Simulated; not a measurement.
# ClBi2O4, PBE: a self-consistent calculation at fixed positions

Program: an electronic-structure code (development build), plane waves with its own PAW datasets. The cell is a crystal's, with a point defect. It was generated, and needn't be a real material.

## Input

Lengths are in Å, energies in eV and positions fractional. Keys for the starting density, mixing and convergence are left out.

```yaml
crystal:
  lattice:
    - [3.840621, 0.003463, 0.07762]
    - [0.003463, 3.778788, 0.029596]
    - [0.179614, 0.068486, 8.906914]
  atoms:
    - { symbol: Cl, position: [0.022139, 0.038838, 0.502568] }
    - { symbol: Bi, position: [0.563024, 0.510541, 0.749923] }
    - { symbol: Bi, position: [0.495477, 0.42893, 0.281064] }
    - { symbol: O, position: [0.459939, 0.969989, 0.853343] }
    - { symbol: O, position: [0.984933, 0.509394, 0.814793] }
    - { symbol: O, position: [0.536018, 0.991664, 0.16636] }
    - { symbol: O, position: [0.925446, 0.507266, 0.121054] }
kpoints:
  mp_grid: { grid: [5, 5, 2], shift: [0.0, 0.0, 0.0] }
magnetization:
  spin_polarized: false
scf:
  occupations: { method: fermi_dirac, width: 0.0229 }
  lower_state_search: "off"
hamiltonian:
  pseudopotentials: { kind: paw }
  xc: pbe
basis:
  ecutwfc: 420
```

## Result

- Free energy: -28132.1952 eV per cell, -4018.8850 eV per atom (its zero depends on the PAW datasets)
- Energy extrapolated to zero smearing: -28132.1874 eV per cell
- Valence electrons: 61
- k-points at the start of the run: 26
- Spin: not polarised

Electrons near each atom are the smooth valence density's integral over a sphere (radii in Å: Cl 1.28, Bi 1.40, O 0.95). The spheres may overlap, only waves up to 11 Å⁻¹ are summed, and the values aren't ionic charges.

| Atom | Electrons |
|---|---|
| Cl 1 | 6.17 |
| Bi 2 | 13.43 |
| Bi 3 | 12.87 |
| O 4 | 5.54 |
| O 5 | 5.79 |
| O 6 | 5.53 |
| O 7 | 5.35 |

Long-wave Fourier components of the smooth valence density, as its integral over the cell times exp(-iG·r), in electrons:

| h k l | d, Å | Re | Im |
|---|---|---|---|
| 0 0 1 | 8.901 | 3.94 | 1.30 |
| 0 0 2 | 4.450 | -22.7 | 3.01 |
| 1 0 0 | 3.838 | -14.1 | 5.32 |
| 0 1 0 | 3.778 | -13.6 | -2.86 |
| 1 0 1 | 3.577 | -3.31 | 4.81 |
| 0 1 1 | 3.498 | -7.41 | 0.34 |
| 1 0 -1 | 3.474 | -1.75 | -0.29 |
| 0 1 -1 | 3.459 | 2.49 | 5.12 |
| 0 0 3 | 2.967 | -14.5 | -4.45 |
| 1 0 2 | 2.966 | 21.8 | -7.66 |
| 0 1 2 | 2.903 | 17.2 | 0.01 |
| 0 1 -2 | 2.859 | 15.7 | 2.29 |
| 1 0 -2 | 2.850 | 13.8 | 0.44 |
| 1 1 0 | 2.695 | -0.42 | -3.87 |

This state isn't known to be the ground state.
